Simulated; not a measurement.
# CoGeHg2S4, LDA with spin-orbit coupling: a self-consistent calculation at fixed positions

Program: an electronic-structure code (development build), plane waves with its own PAW datasets. The cell is a known structure type with other elements put in, at an estimated volume. It was generated, and needn't be a real material.

## Input

Lengths are in Å, energies in eV and positions fractional. Keys for the starting density, mixing and convergence are left out.

```yaml
crystal:
  lattice:
    - [0.0, 5.628533, 0.0]
    - [5.628533, 0.0, 0.0]
    - [2.814266, 2.814266, -5.514773]
  atoms:
    - { symbol: Co, position: [0.0, 0.0, 0.0], spin: 3, spin_axis: [0.4138, 0.4138, -0.81088] }
    - { symbol: Ge, position: [0.5, 0.5, 0.0] }
    - { symbol: Hg, position: [0.75, 0.25, 0.5] }
    - { symbol: Hg, position: [0.25, 0.75, 0.5] }
    - { symbol: S, position: [0.3931, 0.3931, 0.7534] }
    - { symbol: S, position: [0.6069, 0.1465, 0.2466] }
    - { symbol: S, position: [0.8535, 0.8535, 0.7534] }
    - { symbol: S, position: [0.1465, 0.6069, 0.2466] }
kpoints:
  mp_grid: { grid: [4, 4, 3], shift: [0.5, 0.5, 0.0] }
magnetization:
  noncollinear: true
  spin_orbit: true
scf:
  occupations: { method: fermi_dirac }
hamiltonian:
  pseudopotentials: { kind: paw_fr }
  xc: lda
total_charge: -2
basis:
  ecutwfc: 420
```

## Result

- Free energy: -39859.4674 eV per cell, -4982.4334 eV per atom (its zero depends on the PAW datasets)
- Energy extrapolated to zero smearing: -39859.3677 eV per cell
- Valence electrons: 97
- k-points at the start of the run: 26
- Spin: spinor wavefunctions
- Total spin moment of the cell: about (0.0, 0.0, -1.0) μB

Electrons near each atom are the smooth valence density's integral over a sphere (radii in Å: Co 1.39, Ge 1.40, Hg 1.40, S 1.32). The spheres may overlap, only waves up to 11 Å⁻¹ are summed, and the values aren't ionic charges. The spin moments are the program's own, under a smooth weight round each atom that overlaps its neighbours', so an atom can show some of a neighbour's spin and they needn't add up to the total.

| Atom | Electrons | Spin moment (x, y, z), μB |
|---|---|---|
| Co 1 | 16.34 | 0.05, 0.05, -1.07 |
| Ge 2 | 13.39 | 0.00, 0.00, 0.01 |
| Hg 3 | 18.93 | 0.00, 0.00, 0.01 |
| Hg 4 | 18.93 | 0.00, 0.00, 0.01 |
| S 5 | 5.55 | 0.00, 0.00, -0.01 |
| S 6 | 5.55 | 0.00, 0.00, -0.01 |
| S 7 | 5.55 | 0.00, 0.00, -0.01 |
| S 8 | 5.55 | 0.00, 0.00, -0.01 |

Long-wave Fourier components of the smooth valence density, as its integral over the cell times exp(-iG·r), in electrons:

| h k l | d, Å | Re | Im |
|---|---|---|---|
| 0 0 1 | 5.515 | -6.17 | 0.00 |
| 0 1 0 | 5.013 | 1.67 | 0.00 |
| 1 0 0 | 5.013 | 1.67 | 0.00 |
| 0 1 1 | 5.013 | 1.67 | 0.00 |
| 1 0 1 | 5.013 | 1.67 | 0.00 |
| 1 -1 0 | 3.980 | -4.59 | 0.00 |
| 1 1 1 | 3.980 | -4.59 | 0.00 |
| 1 1 0 | 3.227 | 49.5 | 11.5 |
| 1 -1 1 | 3.227 | 49.5 | 11.5 |
| 1 -1 -1 | 3.227 | 49.5 | -11.5 |
| 1 1 2 | 3.227 | 49.5 | -11.5 |
| 0 1 -1 | 3.078 | 3.98 | 0.00 |
| 1 0 -1 | 3.078 | 3.98 | 0.00 |
| 0 1 2 | 3.078 | 3.98 | 0.00 |

This state isn't known to be the ground state.
